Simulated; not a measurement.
# Sb4Cu4Mg4, PBE: a self-consistent calculation at fixed positions

Program: an electronic-structure code (development build), plane waves with its own PAW datasets. The cell is a crystal's, with a point defect. It was generated, and needn't be a real material.

## Input

Lengths are in Å, energies in eV and positions fractional. Keys for the starting density, mixing and convergence are left out.

```yaml
crystal:
  lattice:
    - [-3.023707, -0.032447, 3.047826]
    - [2.917012, -6.064694, 3.006026]
    - [3.029584, 6.112371, 2.988808]
  atoms:
    - { symbol: Sb, position: [0.050222, 0.002403, 0.004228] }
    - { symbol: Sb, position: [0.008924, 0.487882, 0.429979] }
    - { symbol: Sb, position: [0.493479, 0.016742, 0.522524] }
    - { symbol: Sb, position: [0.450439, 0.475595, 0.971538] }
    - { symbol: Cu, position: [0.003724, 0.267018, 0.787885] }
    - { symbol: Mg, position: [0.040813, 0.699233, 0.261883] }
    - { symbol: Mg, position: [0.557292, 0.278609, 0.240679] }
    - { symbol: Mg, position: [0.444165, 0.723478, 0.724448] }
    - { symbol: Cu, position: [0.919378, 0.090735, 0.346756] }
    - { symbol: Cu, position: [0.962782, 0.643198, 0.902076] }
    - { symbol: Cu, position: [0.435363, 0.148549, 0.871466] }
    - { symbol: Mg, position: [0.600421, 0.628346, 0.378954] }
kpoints:
  mp_grid: { grid: [4, 3, 3], shift: [0.0, 0.0, 0.5] }
magnetization:
  spin_polarized: false
scf:
  occupations: { method: fermi_dirac }
  lower_state_search: "off"
hamiltonian:
  pseudopotentials: { kind: paw }
  xc: pbe
basis:
  ecutwfc: 420
```

## Result

- Free energy: -60127.3843 eV per cell, -5010.6154 eV per atom (its zero depends on the PAW datasets)
- Energy extrapolated to zero smearing: -60127.3397 eV per cell
- Valence electrons: 176
- k-points at the start of the run: 19
- Spin: not polarised

Electrons near each atom are the smooth valence density's integral over a sphere (radii in Å: Sb 1.40, Cu 1.40, Mg 1.40). The spheres may overlap, only waves up to 11 Å⁻¹ are summed, and the values aren't ionic charges.

| Atom | Electrons |
|---|---|
| Sb 1 | 13.34 |
| Sb 2 | 13.67 |
| Sb 3 | 13.30 |
| Sb 4 | 13.47 |
| Cu 5 | 18.58 |
| Mg 6 | 9.47 |
| Mg 7 | 9.29 |
| Mg 8 | 9.02 |
| Cu 9 | 18.76 |
| Cu 10 | 18.73 |
| Cu 11 | 19.25 |
| Mg 12 | 10.00 |

Long-wave Fourier components of the smooth valence density, as the integral over the cell of the density times exp(-iG·r), in electrons:

| h k l | d, Å | Re | Im |
|---|---|---|---|
| 0 0 1 | 6.975 | 14.0 | 8.70 |
| 0 1 0 | 6.902 | 0.53 | -17.2 |
| 0 1 -1 | 6.088 | -13.6 | -3.45 |
| 1 0 0 | 4.293 | 17.9 | -0.24 |
| 0 1 1 | 4.222 | 0.63 | -5.17 |
| 0 1 -2 | 3.674 | -9.92 | 20.1 |
| 1 1 0 | 3.670 | -5.74 | 2.72 |
| 1 0 -1 | 3.659 | -11.9 | -5.26 |
| 1 0 1 | 3.653 | 19.9 | -22.2 |
| 0 2 -1 | 3.642 | -11.7 | 16.8 |
| 1 -1 0 | 3.620 | -3.93 | -6.72 |
| 1 1 -1 | 3.534 | -9.46 | 45.0 |
| 0 0 2 | 3.488 | -1.11 | 65.1 |
| 1 -1 1 | 3.483 | 16.2 | -39.5 |

This state isn't known to be the ground state.
